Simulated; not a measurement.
# CH4, r2SCAN: a self-consistent calculation at fixed positions

Program: an electronic-structure code (development build), plane waves with its own PAW datasets. The system is an isolated atom, molecule or cluster in a periodic box.

## Input

Lengths are in Å, energies in eV and positions fractional. Keys for the starting density, mixing and convergence are left out.

```yaml
crystal:
  lattice:
    - [12.006767, 0.0, 0.0]
    - [0.0, 11.931577, 0.0]
    - [0.0, 0.0, 11.882432]
  atoms:
    - { symbol: C, position: [0.48686942, 0.482110557, 0.486210807] }
    - { symbol: H, position: [0.48362591, 0.567298749, 0.472440075] }
    - { symbol: H, position: [0.467355455, 0.465068818, 0.565509129] }
    - { symbol: H, position: [0.429991533, 0.432701251, 0.434490871] }
    - { symbol: H, position: [0.570008467, 0.442011607, 0.473183645] }
kpoints:
  mp_grid: { grid: [1, 1, 1], shift: [0.0, 0.0, 0.0] }
magnetization:
  spin_polarized: false
scf:
  occupations: { method: fermi_dirac }
  lower_state_search: "off"
hamiltonian:
  pseudopotentials: { kind: paw }
  xc: r2scan
basis:
  ecutwfc: 500
```

## Result

- Free energy: -316.3764 eV per cell, -63.2753 eV per atom (its zero depends on the PAW datasets)
- Energy extrapolated to zero smearing: -316.3764 eV per cell
- Valence electrons: 8
- k-points at the start of the run: 1
- Spin: not polarised

Electrons near each atom are the smooth valence density's integral over a sphere (radii in Å: C 1.06, H 0.66). The spheres may overlap, only waves up to 11 Å⁻¹ are summed, and the values aren't ionic charges.

| Atom | Electrons |
|---|---|
| C 1 | 4.76 |
| H 2 | 0.95 |
| H 3 | 1.01 |
| H 4 | 0.87 |
| H 5 | 0.84 |

Long-wave Fourier components of the smooth valence density, as its integral over the cell times exp(-iG·r), in electrons:

| h k l | d, Å | Re | Im |
|---|---|---|---|
| 1 0 0 | 12.007 | -7.54 | -0.61 |
| 0 1 0 | 11.932 | -7.49 | -0.99 |
| 0 0 1 | 11.882 | -7.56 | -0.67 |
| 1 1 0 | 8.463 | 7.01 | 1.46 |
| 1 -1 0 | 8.463 | 7.14 | -0.32 |
| 1 0 1 | 8.446 | 7.07 | 1.16 |
| 1 0 -1 | 8.446 | 7.19 | -0.06 |
| 0 1 1 | 8.419 | 6.99 | 1.52 |
| 0 1 -1 | 8.419 | 7.18 | 0.31 |
| 1 1 1 | 6.894 | -6.51 | -1.87 |
| 1 1 -1 | 6.894 | -6.77 | -0.81 |
| 1 -1 1 | 6.894 | -6.77 | -0.26 |
| 1 -1 -1 | 6.894 | -6.71 | 0.88 |
| 2 0 0 | 6.003 | 6.33 | 1.11 |

This state isn't known to be the ground state.
